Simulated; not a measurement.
# Ga4Eu2, a composed functional: a self-consistent calculation at fixed positions

Program: an electronic-structure code (development build), plane waves with its own PAW datasets. The cell matches entry 1524859 of the Crystallography Open Database, at 1.024 times its volume per atom.

## Input

Lengths are in Å, energies in eV and positions fractional. Keys for the starting density, mixing and convergence are left out.

```yaml
crystal:
  lattice:
    - [-2.33652031, 3.83658953, 3.83961285]
    - [2.33652031, -3.83658953, 3.83961285]
    - [2.33652031, 3.83658953, -3.83961285]
  atoms:
    - { symbol: Ga, position: [0.212, 0.157, 0.055] }
    - { symbol: Ga, position: [0.602, 0.157, 0.445] }
    - { symbol: Ga, position: [0.788, 0.843, 0.945] }
    - { symbol: Ga, position: [0.398, 0.843, 0.555] }
    - { symbol: Eu, position: [0.798, 0.548, 0.25] }
    - { symbol: Eu, position: [0.202, 0.452, 0.75] }
kpoints:
  mp_grid: { grid: [4, 5, 5], shift: [0.0, 0.0, 0.0] }
magnetization:
  spin_polarized: false
scf:
  occupations: { method: tetrahedron }
  lower_state_search: "off"
hamiltonian:
  pseudopotentials: { kind: paw }
  xc: { exchange: rpw86, correlation: pbe }
basis:
  ecutwfc: 420
```

## Result

- Free energy: -32901.4608 eV per cell, -5483.5768 eV per atom (its zero depends on the PAW datasets)
- Valence electrons: 86
- k-points at the start of the run: 51
- Spin: not polarised

Electrons near each atom are the smooth valence density's integral over a sphere (radii in Å: Ga 1.40, Eu 1.40). The spheres may overlap, only waves up to 11 Å⁻¹ are summed, and the values aren't ionic charges.

| Atom | Electrons |
|---|---|
| Ga 1 | 12.05 |
| Ga 2 | 12.05 |
| Ga 3 | 12.05 |
| Ga 4 | 12.05 |
| Eu 5 | 14.73 |
| Eu 6 | 14.73 |

Long-wave Fourier components of the smooth valence density, as its integral over the cell times exp(-iG·r), in electrons:

| h k l | d, Å | Re | Im |
|---|---|---|---|
| 0 1 -1 | 5.428 | 4.75 | 0.00 |
| 1 0 0 | 5.428 | -4.74 | 0.00 |
| 1 0 -1 | 3.992 | 0.32 | 0.00 |
| 0 1 0 | 3.992 | 0.32 | 0.00 |
| 1 1 -1 | 3.840 | 3.12 | 0.00 |
| 1 -1 1 | 3.837 | 8.43 | 0.00 |
| 0 2 -1 | 2.767 | 21.0 | 0.00 |
| 1 1 0 | 2.767 | -21.0 | 0.00 |
| 1 1 -2 | 2.767 | 20.9 | 0.00 |
| 2 0 -1 | 2.767 | -20.9 | 0.00 |
| 0 1 -2 | 2.766 | 31.7 | 0.00 |
| 1 0 1 | 2.766 | 31.7 | 0.00 |
| 1 -2 1 | 2.766 | 31.7 | 0.00 |
| 2 -1 0 | 2.766 | 31.7 | 0.00 |

A later search on this cell and these settings reached a state 3.1 meV per atom lower, so the state above isn't the ground state.
